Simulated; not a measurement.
# Sb2Pt2Pr2, PBE: a self-consistent calculation at fixed positions

Program: an electronic-structure code (development build), plane waves with its own PAW datasets. The cell is a known structure type with other elements put in, then strained and with its atoms displaced. It was generated, and needn't be a real material.

## Input

Lengths are in Å, energies in eV and positions fractional. Keys for the starting density, mixing and convergence are left out.

```yaml
crystal:
  lattice:
    - [2.289107, 3.895541, 0.030633]
    - [-2.23773, 3.865878, 0.024305]
    - [0.011502, 0.057649, 8.192911]
  atoms:
    - { symbol: Sb, position: [0.305888, 0.303604, 0.232476] }
    - { symbol: Sb, position: [0.710247, 0.596417, 0.780501] }
    - { symbol: Pt, position: [0.337332, 0.319073, 0.71055] }
    - { symbol: Pt, position: [0.624485, 0.715638, 0.271062] }
    - { symbol: Pr, position: [0.980221, 0.046267, 0.000548] }
    - { symbol: Pr, position: [0.109283, 0.88773, 0.536342] }
kpoints:
  mp_grid: { grid: [5, 5, 3], shift: [0.5, 0.5, 0.0] }
magnetization:
  spin_polarized: false
scf:
  occupations: { method: fermi_dirac, width: 0.061 }
  lower_state_search: "off"
hamiltonian:
  pseudopotentials: { kind: paw }
  xc: pbe
basis:
  ecutwfc: 420
```

## Result

- Free energy: -51887.2071 eV per cell, -8647.8678 eV per atom (its zero depends on the PAW datasets)
- Energy extrapolated to zero smearing: -51886.9965 eV per cell
- Valence electrons: 92
- k-points at the start of the run: 38
- Spin: not polarised

Electrons near each atom are the smooth valence density's integral over a sphere (radii in Å: Sb 1.40, Pt 1.40, Pr 1.40). The spheres may overlap, only waves up to 11 Å⁻¹ are summed, and the values aren't ionic charges.

| Atom | Electrons |
|---|---|
| Sb 1 | 13.48 |
| Sb 2 | 13.46 |
| Pt 3 | 17.20 |
| Pt 4 | 17.18 |
| Pr 5 | 10.48 |
| Pr 6 | 10.53 |

Long-wave Fourier components of the smooth valence density, as its integral over the cell times exp(-iG·r), in electrons:

| h k l | d, Å | Re | Im |
|---|---|---|---|
| 0 0 1 | 8.192 | -1.90 | 1.99 |
| 0 0 2 | 4.096 | -30.9 | -4.81 |
| 1 0 0 | 3.933 | -9.29 | -5.61 |
| 0 1 0 | 3.888 | -7.75 | -0.33 |
| 1 1 0 | 3.880 | -11.4 | -4.55 |
| 1 0 1 | 3.558 | 4.61 | 12.2 |
| 1 0 -1 | 3.532 | 2.57 | 2.73 |
| 1 1 1 | 3.526 | -3.73 | 2.21 |
| 0 1 1 | 3.519 | 8.02 | -11.2 |
| 0 1 -1 | 3.506 | -5.77 | 0.99 |
| 1 1 -1 | 3.488 | 5.91 | -9.26 |
| 1 0 2 | 2.850 | 12.8 | -2.70 |
| 1 1 2 | 2.837 | 39.6 | 1.49 |
| 0 1 2 | 2.827 | 14.2 | 0.95 |

This state isn't known to be the ground state.
